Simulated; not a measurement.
# Si2ThOs2, a composed functional: a self-consistent calculation at fixed positions

Program: an electronic-structure code (development build), plane waves with its own PAW datasets. The cell is a known structure type with other elements put in, at an estimated volume. It was generated, and needn't be a real material.

## Input

Lengths are in Å, energies in eV and positions fractional. Keys for the starting density, mixing and convergence are left out.

```yaml
crystal:
  lattice:
    - [0.0, 4.252578, 0.0]
    - [4.252578, 0.0, 0.0]
    - [2.126289, 2.126289, -4.961341]
  atoms:
    - { symbol: Si, position: [0.375, 0.375, 0.25] }
    - { symbol: Si, position: [0.625, 0.625, 0.75] }
    - { symbol: Th, position: [0.0, 0.0, 0.0] }
    - { symbol: Os, position: [0.75, 0.25, 0.5] }
    - { symbol: Os, position: [0.25, 0.75, 0.5] }
kpoints:
  mp_grid: { grid: [3, 3, 2], shift: [0, 0, 0] }
magnetization:
  spin_polarized: false
scf:
  occupations: { method: fermi_dirac }
hamiltonian:
  pseudopotentials: { kind: paw }
  xc:
    exchange: pbe
    correlation: pbe
    exx: { coeff: 0.408, omega: 0.154 }
basis:
  ecutwfc: 420
```

## Result

The hybrid ran on the mesh above. Its free energy and density were then corrected to a 5×5×4 mesh, by adding the change that a PBE run showed between the two meshes.

- Free energy: -37288.9296 eV per cell, -7457.7859 eV per atom (its zero depends on the PAW datasets)
- Valence electrons: 52
- k-points at the start of the run: 8
- Spin: not polarised

Electrons near each atom are the smooth valence density's integral over a sphere (radii in Å: Si 1.40, Th 1.40, Os 1.40). The spheres may overlap, only waves up to 11 Å⁻¹ are summed, and the values aren't ionic charges.

| Atom | Electrons |
|---|---|
| Si 1 | 3.90 |
| Si 2 | 3.90 |
| Th 3 | 8.40 |
| Os 4 | 15.06 |
| Os 5 | 15.06 |

Long-wave Fourier components of the smooth valence density, as its integral over the cell times exp(-iG·r), in electrons:

| h k l | d, Å | Re | Im |
|---|---|---|---|
| 0 0 1 | 4.961 | -18.3 | 0.00 |
| 0 1 0 | 3.909 | 3.17 | 0.00 |
| 0 1 1 | 3.909 | 3.17 | 0.00 |
| 1 0 0 | 3.909 | 3.17 | 0.00 |
| 1 0 1 | 3.909 | 3.17 | 0.00 |
| 1 1 1 | 3.007 | -12.4 | 0.00 |
| 1 -1 0 | 3.007 | -12.4 | 0.00 |
| 0 1 2 | 2.611 | 3.58 | 0.00 |
| 0 1 -1 | 2.611 | 3.58 | 0.00 |
| 1 0 2 | 2.611 | 3.58 | 0.00 |
| 1 0 -1 | 2.611 | 3.58 | 0.00 |
| 1 1 0 | 2.572 | 17.7 | 0.00 |
| 1 1 2 | 2.572 | 17.7 | 0.00 |
| 1 -1 1 | 2.572 | 17.6 | 0.00 |

This state isn't known to be the ground state.
